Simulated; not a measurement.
# Ba2Ir6Ca4, PBE with spin-orbit coupling: a self-consistent calculation at fixed positions

Program: an electronic-structure code (development build), plane waves with its own PAW datasets. The cell is a known structure type with other elements put in, then strained and with its atoms displaced. It was generated, and needn't be a real material.

## Input

Lengths are in Å, energies in eV and positions fractional. Keys for the starting density, mixing and convergence are left out.

```yaml
crystal:
  lattice:
    - [-0.006448, -0.010294, 6.126656]
    - [3.922881, -5.317162, 3.068141]
    - [3.930776, 5.318229, -3.07641]
  atoms:
    - { symbol: Ba, position: [0.967725, 0.746693, 0.246353] }
    - { symbol: Ba, position: [0.03007, 0.256483, 0.758705] }
    - { symbol: Ir, position: [0.003521, 0.282153, 0.285625] }
    - { symbol: Ir, position: [0.500947, 0.221394, 0.216439] }
    - { symbol: Ir, position: [0.991286, 0.722392, 0.713142] }
    - { symbol: Ir, position: [0.500922, 0.780916, 0.781656] }
    - { symbol: Ir, position: [0.498836, 0.993776, 0.497958] }
    - { symbol: Ir, position: [0.496184, 0.510421, 0.000696] }
    - { symbol: Ca, position: [0.272563, 0.928357, 0.07311] }
    - { symbol: Ca, position: [0.62301, 0.576519, 0.426855] }
    - { symbol: Ca, position: [0.730671, 0.075159, 0.931917] }
    - { symbol: Ca, position: [0.375986, 0.42618, 0.573152] }
kpoints:
  mp_grid: { grid: [4, 3, 3], shift: [0.0, 0.0, 0.0] }
magnetization:
  noncollinear: true
  spin_orbit: true
scf:
  occupations: { method: fermi_dirac }
hamiltonian:
  pseudopotentials: { kind: paw_fr }
  xc: pbe
basis:
  ecutwfc: 420
```

## Result

- Free energy: -90974.6708 eV per cell, -7581.2226 eV per atom (its zero depends on the PAW datasets)
- Energy extrapolated to zero smearing: -90974.5226 eV per cell
- Valence electrons: 162
- k-points at the start of the run: 19
- Spin: spinor wavefunctions, with every site's spin moment under 0.01 μB

Electrons near each atom are the smooth valence density's integral over a sphere (radii in Å: Ba 1.40, Ir 1.40, Ca 1.40). The spheres may overlap, only waves up to 11 Å⁻¹ are summed, and the values aren't ionic charges.

| Atom | Electrons |
|---|---|
| Ba 1 | 7.41 |
| Ba 2 | 7.40 |
| Ir 3 | 15.93 |
| Ir 4 | 15.94 |
| Ir 5 | 15.93 |
| Ir 6 | 15.94 |
| Ir 7 | 15.84 |
| Ir 8 | 15.85 |
| Ca 9 | 9.14 |
| Ca 10 | 9.17 |
| Ca 11 | 9.12 |
| Ca 12 | 9.12 |

Long-wave Fourier components of the smooth valence density, as its integral over the cell times exp(-iG·r), in electrons:

| h k l | d, Å | Re | Im |
|---|---|---|---|
| 0 0 1 | 6.316 | 0.04 | -0.52 |
| 0 1 0 | 6.315 | -0.39 | 1.58 |
| 1 1 -1 | 5.315 | 28.7 | 0.20 |
| 0 1 -1 | 5.312 | 34.5 | -0.52 |
| 1 0 0 | 5.300 | -28.9 | 0.26 |
| 1 0 -1 | 4.836 | -3.01 | -0.47 |
| 1 1 0 | 4.826 | -4.30 | -1.28 |
| 0 1 1 | 3.927 | -32.5 | -0.27 |
| 1 1 -2 | 3.581 | -4.14 | -0.27 |
| 1 2 -1 | 3.576 | -1.34 | 2.11 |
| 1 -1 0 | 3.571 | -1.12 | 1.45 |
| 1 0 1 | 3.568 | -3.41 | 0.08 |
| 0 1 -2 | 3.229 | -0.75 | 0.86 |
| 0 2 -1 | 3.228 | 1.01 | -2.04 |

This state isn't known to be the ground state.
